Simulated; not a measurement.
# HMg4, r2SCAN: a self-consistent calculation at fixed positions

Program: an electronic-structure code (development build), plane waves with its own PAW datasets. The cell is a crystal's, with a point defect. It was generated, and needn't be a real material.

## Input

Lengths are in Å, energies in eV and positions fractional. Keys for the starting density, mixing and convergence are left out.

```yaml
crystal:
  lattice:
    - [0.052451, -0.031257, 4.709348]
    - [3.005068, -2.956388, 2.40674]
    - [2.934072, 2.937843, -2.341491]
  atoms:
    - { symbol: H, position: [0.743035, 0.000318, 0.993623] }
    - { symbol: Mg, position: [0.658762, 0.501691, 0.802169] }
    - { symbol: Mg, position: [0.161055, 0.170432, 0.498603] }
    - { symbol: Mg, position: [0.346944, 0.49901, 0.19741] }
    - { symbol: Mg, position: [0.834362, 0.830349, 0.503007] }
kpoints:
  mp_grid: { grid: [5, 4, 4], shift: [0.5, 0.5, 0.5] }
magnetization:
  spin_polarized: false
scf:
  occupations: { method: gaussian, width: 0.0779 }
  lower_state_search: "off"
hamiltonian:
  pseudopotentials: { kind: paw }
  xc: r2scan
basis:
  ecutwfc: 500
```

## Result

- Free energy: -7719.9904 eV per cell, -1543.9981 eV per atom (its zero depends on the PAW datasets)
- Energy extrapolated to zero smearing: -7719.9895 eV per cell
- Valence electrons: 41
- k-points at the start of the run: 40
- Spin: not polarised

Electrons near each atom are the smooth valence density's integral over a sphere (radii in Å: H 0.66, Mg 1.40). The spheres may overlap, only waves up to 11 Å⁻¹ are summed, and the values aren't ionic charges.

| Atom | Electrons |
|---|---|
| H 1 | 0.58 |
| Mg 2 | 9.07 |
| Mg 3 | 9.06 |
| Mg 4 | 9.07 |
| Mg 5 | 9.06 |

Long-wave Fourier components of the smooth valence density, as its integral over the cell times exp(-iG·r), in electrons:

| h k l | d, Å | Re | Im |
|---|---|---|---|
| 0 1 0 | 4.184 | -7.65 | 0.01 |
| 0 0 1 | 4.159 | -10.2 | 0.12 |
| 1 1 0 | 3.729 | 0.75 | 0.50 |
| 1 1 -1 | 3.695 | -1.56 | 1.10 |
| 1 0 -1 | 3.650 | 1.54 | 0.41 |
| 1 0 0 | 3.647 | -0.65 | 1.02 |
| 0 1 1 | 2.969 | -10.9 | 0.08 |
| 0 1 -1 | 2.931 | -10.3 | -0.03 |
| 2 1 -1 | 2.354 | 24.4 | -0.12 |
| 1 2 0 | 2.339 | -19.3 | 0.61 |
| 1 2 -1 | 2.321 | 20.1 | 0.58 |
| 1 1 1 | 2.318 | 18.0 | 0.39 |
| 1 1 -2 | 2.293 | -18.1 | 0.69 |
| 1 0 -2 | 2.291 | 17.8 | 0.47 |

This state isn't known to be the ground state.
